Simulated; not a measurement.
# O6Ti2Hg2, a composed functional: a self-consistent calculation at fixed positions

Program: an electronic-structure code (development build), plane waves with its own PAW datasets. The cell is a slab in vacuum. It was generated, and needn't be a real material.

## Input

Lengths are in Å, energies in eV and positions fractional. Keys for the starting density, mixing and convergence are left out.

```yaml
crystal:
  lattice:
    - [5.1984, 0.0, 0.0]
    - [2.634978, 4.467381, 0.0]
    - [0.0, 0.0, 20.41721124]
  atoms:
    - { symbol: O, position: [0.427438, 0.469919, 0.57775288], spin: 0.0 }
    - { symbol: O, position: [0.978518, 0.366764, 0.57069668], spin: 0.0 }
    - { symbol: O, position: [0.56744, 0.972867, 0.58368457], spin: 0.0 }
    - { symbol: O, position: [0.627306, 0.212583, 0.46438031], spin: 0.0 }
    - { symbol: O, position: [0.220218, 0.063448, 0.46317526], spin: 0.0 }
    - { symbol: O, position: [0.073664, 0.607787, 0.46186282], spin: 0.0 }
    - { symbol: Ti, position: [0.933834, 0.995364, 0.41631543], spin: 1.0 }
    - { symbol: Ti, position: [0.315449, 0.282485, 0.52134926], spin: 1.0 }
    - { symbol: Hg, position: [0.945702, 0.947344, 0.57600168], spin: 0.0 }
    - { symbol: Hg, position: [0.661169, 0.577588, 0.46553935], spin: 0.0 }
kpoints:
  mp_grid: { grid: [4, 4, 1], shift: [0.0, 0.0, 0.0] }
magnetization:
  spin_polarized: true
scf:
  occupations: { method: fermi_dirac }
hamiltonian:
  pseudopotentials: { kind: paw }
  xc: { exchange: { pbe: 0.75, slater: 0.25 }, correlation: vwn5 }
efield:
  axis: 3
  dipole_correction: true
basis:
  ecutwfc: 420
```

## Result

- Free energy: -36050.9899 eV per cell, -3605.0990 eV per atom (its zero depends on the PAW datasets)
- Energy extrapolated to zero smearing: -36050.9106 eV per cell
- Valence electrons: 100
- k-points at the start of the run: 10
- Spin: collinear
- Total spin moment of the cell: about -0.3 μB

Electrons near each atom are the smooth valence density's integral over a sphere (radii in Å: O 0.95, Ti 1.40, Hg 1.40). The spheres may overlap, only waves up to 11 Å⁻¹ are summed, and the values aren't ionic charges. The spin moments are the program's own, from other spheres that don't overlap.

| Atom | Electrons | Spin moment, μB |
|---|---|---|
| O 1 | 5.57 | -0.26 |
| O 2 | 5.57 | -0.16 |
| O 3 | 5.61 | -0.35 |
| O 4 | 5.91 | -0.01 |
| O 5 | 5.70 | -0.01 |
| O 6 | 5.69 | -0.01 |
| Ti 7 | 11.77 | 0.23 |
| Ti 8 | 12.90 | 0.03 |
| Hg 9 | 18.69 | -0.04 |
| Hg 10 | 18.68 | 0.00 |

Long-wave Fourier components of the smooth valence density, as its integral over the cell times exp(-iG·r), in electrons:

| h k l | d, Å | Re | Im |
|---|---|---|---|
| 0 0 1 | 20.417 | -92.0 | 4.87 |
| 0 0 2 | 10.209 | 70.4 | -7.57 |
| 0 0 3 | 6.806 | -41.5 | 6.55 |
| 0 0 4 | 5.104 | 12.6 | -1.51 |
| 1 1 0 | 4.509 | 9.77 | 7.40 |
| 1 0 0 | 4.478 | 8.89 | 10.7 |
| 0 1 0 | 4.467 | 6.49 | -4.15 |
| 1 1 1 | 4.403 | -13.7 | -7.25 |
| 1 1 -1 | 4.403 | -1.88 | -4.43 |
| 1 0 1 | 4.374 | -4.78 | -8.33 |
| 1 0 -1 | 4.374 | -9.08 | -10.3 |
| 0 1 1 | 4.364 | -2.74 | 7.52 |
| 0 1 -1 | 4.364 | -5.57 | 1.14 |
| 1 1 2 | 4.125 | 13.2 | 4.13 |

This state isn't known to be the ground state.
